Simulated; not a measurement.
# Pd2Si2Th, PBE: a self-consistent calculation at fixed positions

Program: an electronic-structure code (development build), plane waves with its own PAW datasets. The cell is disordered. It was generated, and needn't be a real material.

## Input

Lengths are in Å, energies in eV and positions fractional. Keys for the starting density, mixing and convergence are left out.

```yaml
crystal:
  lattice:
    - [5.160757, 0.104915, -0.788585]
    - [-0.302444, 4.152293, -0.05445]
    - [-0.008009, -0.473635, 4.360504]
  atoms:
    - { symbol: Pd, position: [0.543394, 0.331043, 0.844941] }
    - { symbol: Pd, position: [0.837582, 0.008846, 0.198733] }
    - { symbol: Si, position: [0.930514, 0.794373, 0.69699] }
    - { symbol: Si, position: [0.082487, 0.301182, 0.666476] }
    - { symbol: Th, position: [0.348345, 0.739864, 0.359243] }
kpoints:
  mp_grid: { grid: [4, 5, 4], shift: [0.5, 0.5, 0.0] }
magnetization:
  spin_polarized: false
scf:
  occupations: { method: fermi_dirac }
  lower_state_search: "off"
hamiltonian:
  pseudopotentials: { kind: paw }
  xc: pbe
basis:
  ecutwfc: 420
```

## Result

- Free energy: -28452.6139 eV per cell, -5690.5228 eV per atom (its zero depends on the PAW datasets)
- Energy extrapolated to zero smearing: -28452.5688 eV per cell
- Valence electrons: 56
- k-points at the start of the run: 40
- Spin: not polarised

Electrons near each atom are the smooth valence density's integral over a sphere (radii in Å: Pd 1.40, Si 1.40, Th 1.40). The spheres may overlap, only waves up to 11 Å⁻¹ are summed, and the values aren't ionic charges.

| Atom | Electrons |
|---|---|
| Pd 1 | 17.43 |
| Pd 2 | 17.59 |
| Si 3 | 3.91 |
| Si 4 | 3.92 |
| Th 5 | 8.64 |

Long-wave Fourier components of the smooth valence density, as its integral over the cell times exp(-iG·r), in electrons:

| h k l | d, Å | Re | Im |
|---|---|---|---|
| 1 0 0 | 5.147 | -6.66 | 10.6 |
| 0 0 1 | 4.297 | 6.58 | -2.89 |
| 0 1 0 | 4.123 | 6.70 | -6.78 |
| 1 0 -1 | 3.597 | -8.85 | 20.6 |
| 1 -1 0 | 3.333 | 6.62 | 1.98 |
| 0 1 -1 | 3.189 | -10.5 | 7.54 |
| 1 1 0 | 3.114 | 17.6 | 16.6 |
| 1 0 1 | 3.064 | 0.68 | -4.55 |
| 0 1 1 | 2.799 | 10.5 | -22.2 |
| 1 1 -1 | 2.795 | 4.48 | 10.6 |
| 1 -1 1 | 2.634 | 22.4 | -4.48 |
| 1 -1 -1 | 2.633 | -14.1 | -3.63 |
| 2 0 0 | 2.573 | 4.01 | 6.20 |
| 2 0 -1 | 2.384 | -10.0 | -12.7 |

This state isn't known to be the ground state.
